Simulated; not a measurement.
# B4N4O2, r2SCAN: a self-consistent calculation at fixed positions

Program: an electronic-structure code (development build), plane waves with its own PAW datasets. The cell is a known structure type with other elements put in, at an estimated volume. It was generated, and needn't be a real material.

## Input

Lengths are in Å, energies in eV and positions fractional. Keys for the starting density, mixing and convergence are left out.

```yaml
crystal:
  lattice:
    - [3.911234, 2.420693, 0.0]
    - [3.911234, -2.420693, 0.0]
    - [0.0, 0.0, -4.277014]
  atoms:
    - { symbol: B, position: [0.3272, 0.0254, 0.7102] }
    - { symbol: B, position: [0.6728, 0.9746, 0.2102] }
    - { symbol: B, position: [0.9746, 0.6728, 0.7102] }
    - { symbol: B, position: [0.0254, 0.3272, 0.2102] }
    - { symbol: "N", position: [0.339, 0.097, 0.358] }
    - { symbol: "N", position: [0.661, 0.903, 0.858] }
    - { symbol: "N", position: [0.903, 0.661, 0.358] }
    - { symbol: "N", position: [0.097, 0.339, 0.858] }
    - { symbol: O, position: [0.214, 0.786, 0.77] }
    - { symbol: O, position: [0.786, 0.214, 0.27] }
kpoints:
  mp_grid: { grid: [5, 5, 4], shift: [0.5, 0.5, 0.5] }
magnetization:
  spin_polarized: false
scf:
  occupations: { method: fermi_dirac, width: 0.1258 }
  lower_state_search: "off"
hamiltonian:
  pseudopotentials: { kind: paw }
  xc: r2scan
basis:
  ecutwfc: 500
```

## Result

- Free energy: -3305.0251 eV per cell, -330.5025 eV per atom (its zero depends on the PAW datasets)
- Energy extrapolated to zero smearing: -3304.9188 eV per cell
- Valence electrons: 44
- k-points at the start of the run: 18
- Spin: not polarised

Electrons near each atom are the smooth valence density's integral over a sphere (radii in Å: B 1.15, N 1.02, O 0.95). The spheres may overlap, only waves up to 11 Å⁻¹ are summed, and the values aren't ionic charges.

| Atom | Electrons |
|---|---|
| B 1 | 4.80 |
| B 2 | 4.80 |
| B 3 | 4.80 |
| B 4 | 4.80 |
| N 5 | 5.24 |
| N 6 | 5.24 |
| N 7 | 5.24 |
| N 8 | 5.24 |
| O 9 | 5.92 |
| O 10 | 5.92 |

Long-wave Fourier components of the smooth valence density, as its integral over the cell times exp(-iG·r), in electrons:

| h k l | d, Å | Re | Im |
|---|---|---|---|
| 0 1 0 | 4.117 | 6.49 | 0.00 |
| 1 0 0 | 4.117 | 6.49 | 0.00 |
| 1 1 0 | 3.911 | -8.64 | 0.00 |
| 0 1 1 | 2.966 | -8.81 | -0.50 |
| 0 1 -1 | 2.966 | 8.81 | -0.50 |
| 1 0 1 | 2.966 | 8.81 | 0.50 |
| 1 0 -1 | 2.966 | -8.81 | 0.50 |
| 1 -1 0 | 2.421 | -7.20 | 0.00 |
| 1 2 0 | 2.296 | -4.49 | 0.00 |
| 2 1 0 | 2.296 | -4.49 | 0.00 |
| 0 0 2 | 2.139 | -10.5 | 9.55 |
| 1 -1 1 | 2.107 | -2.05 | 6.00 |
| 1 -1 -1 | 2.107 | 2.05 | 6.00 |
| 0 2 0 | 2.058 | -5.62 | 0.00 |

This state isn't known to be the ground state.
